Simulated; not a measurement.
# CaTl2Sb2, r2SCAN: a self-consistent calculation at fixed positions

Program: an electronic-structure code (development build), plane waves with its own PAW datasets. The cell is a known structure type with other elements put in, at an estimated volume. It was generated, and needn't be a real material.

## Input

Lengths are in Å, energies in eV and positions fractional. Keys for the starting density, mixing and convergence are left out.

```yaml
crystal:
  lattice:
    - [2.408257, 4.17122, 0.0]
    - [-2.408257, 4.17122, 0.0]
    - [0.0, 0.0, 8.000589]
  atoms:
    - { symbol: Ca, position: [0.0, 0.0, 0.0] }
    - { symbol: Tl, position: [0.3333, 0.3334, 0.6308] }
    - { symbol: Tl, position: [0.6667, 0.6666, 0.3692] }
    - { symbol: Sb, position: [0.3333, 0.3334, 0.2508] }
    - { symbol: Sb, position: [0.6667, 0.6666, 0.7492] }
kpoints:
  mp_grid: { grid: [4, 4, 3], shift: [0.0, 0.0, 0.0] }
magnetization:
  spin_polarized: false
scf:
  occupations: { method: fermi_dirac }
  lower_state_search: "off"
hamiltonian:
  pseudopotentials: { kind: paw }
  xc: r2scan
basis:
  ecutwfc: 500
```

## Result

- Free energy: -37738.4713 eV per cell, -7547.6943 eV per atom (its zero depends on the PAW datasets)
- Energy extrapolated to zero smearing: -37738.4424 eV per cell
- Valence electrons: 66
- k-points at the start of the run: 17
- Spin: not polarised

Electrons near each atom are the smooth valence density's integral over a sphere (radii in Å: Ca 1.40, Tl 1.40, Sb 1.40). The spheres may overlap, only waves up to 11 Å⁻¹ are summed, and the values aren't ionic charges.

| Atom | Electrons |
|---|---|
| Ca 1 | 8.28 |
| Tl 2 | 11.36 |
| Tl 3 | 11.36 |
| Sb 4 | 13.17 |
| Sb 5 | 13.17 |

Long-wave Fourier components of the smooth valence density, as its integral over the cell times exp(-iG·r), in electrons:

| h k l | d, Å | Re | Im |
|---|---|---|---|
| 0 0 1 | 8.001 | -7.24 | 0.00 |
| 0 1 0 | 4.171 | -13.4 | 0.00 |
| 1 1 0 | 4.171 | -13.4 | 0.00 |
| 1 0 0 | 4.171 | -13.4 | 0.00 |
| 0 0 2 | 4.000 | -16.4 | 0.00 |
| 0 1 1 | 3.699 | 4.82 | 0.00 |
| 0 1 -1 | 3.699 | 19.5 | 0.00 |
| 1 0 1 | 3.699 | 4.81 | 0.00 |
| 1 0 -1 | 3.699 | 19.5 | 0.00 |
| 1 1 1 | 3.699 | 19.5 | 0.00 |
| 1 1 -1 | 3.699 | 4.81 | 0.00 |
| 0 1 2 | 2.887 | 3.06 | 0.00 |
| 0 1 -2 | 2.887 | 25.8 | 0.00 |
| 1 0 2 | 2.887 | 3.05 | 0.00 |

This state isn't known to be the ground state.
